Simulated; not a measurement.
# O6Se2Ag6N2, a composed functional: a self-consistent calculation at fixed positions

Program: an electronic-structure code (development build), plane waves with its own PAW datasets. The cell is a known structure type with other elements put in, at an estimated volume, with no exact symmetry. It was generated, and needn't be a real material.

## Input

Lengths are in Å, energies in eV and positions fractional. Keys for the starting density, mixing and convergence are left out.

```yaml
crystal:
  lattice:
    - [4.31730462, 2.44999883, 3.90733605]
    - [-4.31010371, 2.52226933, 3.8527262]
    - [0.06618859, -4.92366708, 3.84871201]
  atoms:
    - { symbol: O, position: [0.206208, 0.143657, 0.834947] }
    - { symbol: O, position: [0.833939, 0.199971, 0.109884] }
    - { symbol: O, position: [0.15365, 0.872272, 0.158918] }
    - { symbol: O, position: [0.359302, 0.629848, 0.651876] }
    - { symbol: O, position: [0.617554, 0.685879, 0.299574] }
    - { symbol: O, position: [0.68758, 0.318127, 0.612995] }
    - { symbol: Se, position: [0.01107, 0.003376, 0.019112] }
    - { symbol: Se, position: [0.496877, 0.479222, 0.519977] }
    - { symbol: Ag, position: [0.96979, 0.850962, 0.515792] }
    - { symbol: Ag, position: [0.521361, 0.990081, 0.820355] }
    - { symbol: Ag, position: [0.854183, 0.507676, 0.987847] }
    - { symbol: Ag, position: [0.99355, 0.338398, 0.48688] }
    - { symbol: Ag, position: [0.349058, 0.495144, 0.021778] }
    - { symbol: Ag, position: [0.504479, 0.008375, 0.312178] }
    - { symbol: "N", position: [0.851835, 0.825102, 0.862417] }
    - { symbol: "N", position: [0.371946, 0.358069, 0.380054] }
kpoints:
  mp_grid: { grid: [3, 3, 3], shift: [0.5, 0.0, 0.0] }
magnetization:
  spin_polarized: false
scf:
  occupations: { method: cold, width: 0.0347 }
  lower_state_search: "off"
hamiltonian:
  pseudopotentials: { kind: paw }
  xc: { exchange: r2scan, correlation: pbesol }
basis:
  ecutwfc: 500
```

## Result

- Free energy: -60814.6965 eV per cell, -3800.9185 eV per atom (its zero depends on the PAW datasets)
- Energy extrapolated to zero smearing: -60814.6965 eV per cell
- Valence electrons: 192
- k-points at the start of the run: 14
- Spin: not polarised

Electrons near each atom are the smooth valence density's integral over a sphere (radii in Å: O 0.95, Se 1.40, Ag 1.40, N 1.02). The spheres may overlap, only waves up to 11 Å⁻¹ are summed, and the values aren't ionic charges.

| Atom | Electrons |
|---|---|
| O 1 | 5.63 |
| O 2 | 5.77 |
| O 3 | 6.05 |
| O 4 | 6.07 |
| O 5 | 5.58 |
| O 6 | 5.85 |
| Se 7 | 17.60 |
| Se 8 | 18.81 |
| Ag 9 | 17.88 |
| Ag 10 | 17.95 |
| Ag 11 | 18.11 |
| Ag 12 | 17.97 |
| Ag 13 | 17.82 |
| Ag 14 | 17.96 |
| N 15 | 4.79 |
| N 16 | 5.44 |

Long-wave Fourier components of the smooth valence density, as its integral over the cell times exp(-iG·r), in electrons:

| h k l | d, Å | Re | Im |
|---|---|---|---|
| 0 1 0 | 6.286 | 1.12 | -3.47 |
| 1 0 0 | 6.284 | -2.66 | 4.93 |
| 0 0 1 | 6.221 | 1.32 | -1.26 |
| 1 0 1 | 4.607 | 5.50 | -2.64 |
| 1 1 0 | 4.588 | 5.50 | 1.75 |
| 0 1 1 | 4.534 | 5.79 | 2.87 |
| 0 1 -1 | 4.318 | 7.40 | 5.14 |
| 1 -1 0 | 4.313 | 7.20 | 1.79 |
| 1 0 -1 | 4.255 | 9.14 | -3.33 |
| 1 1 1 | 3.869 | -5.69 | -7.12 |
| 1 -1 1 | 3.580 | 0.01 | -1.70 |
| 1 1 -1 | 3.538 | -0.48 | -2.75 |
| 1 -1 -1 | 3.510 | -4.04 | -2.61 |
| 0 2 0 | 3.143 | 49.5 | 25.7 |

This state isn't known to be the ground state.
